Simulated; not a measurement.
# CaScSe2, PBE: a self-consistent calculation at fixed positions

Program: an electronic-structure code (development build), plane waves with its own PAW datasets. The cell is a known structure type with other elements put in, at an estimated volume. It was generated, and needn't be a real material.

## Input

Lengths are in Å, energies in eV and positions fractional. Keys for the starting density, mixing and convergence are left out.

```yaml
crystal:
  lattice:
    - [2.023328, 3.504507, 0.0]
    - [-2.023328, 3.504507, 0.0]
    - [0.0, -2.336334, 7.127333]
  atoms:
    - { symbol: Ca, position: [0.0, 0.0, 0.0] }
    - { symbol: Sc, position: [0.5, 0.5, 0.5] }
    - { symbol: Se, position: [0.23958, 0.23958, 0.71874] }
    - { symbol: Se, position: [0.76042, 0.76042, 0.28126] }
kpoints:
  mp_grid: { grid: [5, 5, 3], shift: [0.5, 0.5, 0.5] }
magnetization:
  spin_polarized: false
scf:
  occupations: { method: fermi_dirac }
  lower_state_search: "off"
hamiltonian:
  pseudopotentials: { kind: paw }
  xc: pbe
basis:
  ecutwfc: 420
```

## Result

- Free energy: -14897.7798 eV per cell, -3724.4450 eV per atom (its zero depends on the PAW datasets)
- Energy extrapolated to zero smearing: -14897.7440 eV per cell
- Valence electrons: 53
- k-points at the start of the run: 24
- Spin: not polarised

Electrons near each atom are the smooth valence density's integral over a sphere (radii in Å: Ca 1.40, Sc 1.40, Se 1.40). The spheres may overlap, only waves up to 11 Å⁻¹ are summed, and the values aren't ionic charges.

| Atom | Electrons |
|---|---|
| Ca 1 | 8.38 |
| Sc 2 | 9.42 |
| Se 3 | 15.08 |
| Se 4 | 15.08 |

Long-wave Fourier components of the smooth valence density, as its integral over the cell times exp(-iG·r), in electrons:

| h k l | d, Å | Re | Im |
|---|---|---|---|
| 0 0 1 | 7.127 | -6.81 | 0.00 |
| 0 0 2 | 3.564 | -8.88 | 0.00 |
| 1 1 -1 | 3.458 | 0.75 | 0.00 |
| 0 1 0 | 3.458 | 0.75 | 0.00 |
| 1 0 0 | 3.458 | 0.75 | 0.00 |
| 0 1 -1 | 3.330 | -10.2 | 0.00 |
| 1 0 -1 | 3.330 | -10.2 | 0.00 |
| 1 1 0 | 3.330 | -10.2 | 0.00 |
| 0 1 1 | 2.931 | 32.4 | 0.00 |
| 1 0 1 | 2.931 | 32.4 | 0.00 |
| 1 1 -2 | 2.931 | 32.4 | 0.00 |
| 0 1 -2 | 2.711 | 5.88 | 0.00 |
| 1 0 -2 | 2.711 | 5.88 | 0.00 |
| 1 1 1 | 2.711 | 5.88 | 0.00 |

This state isn't known to be the ground state.
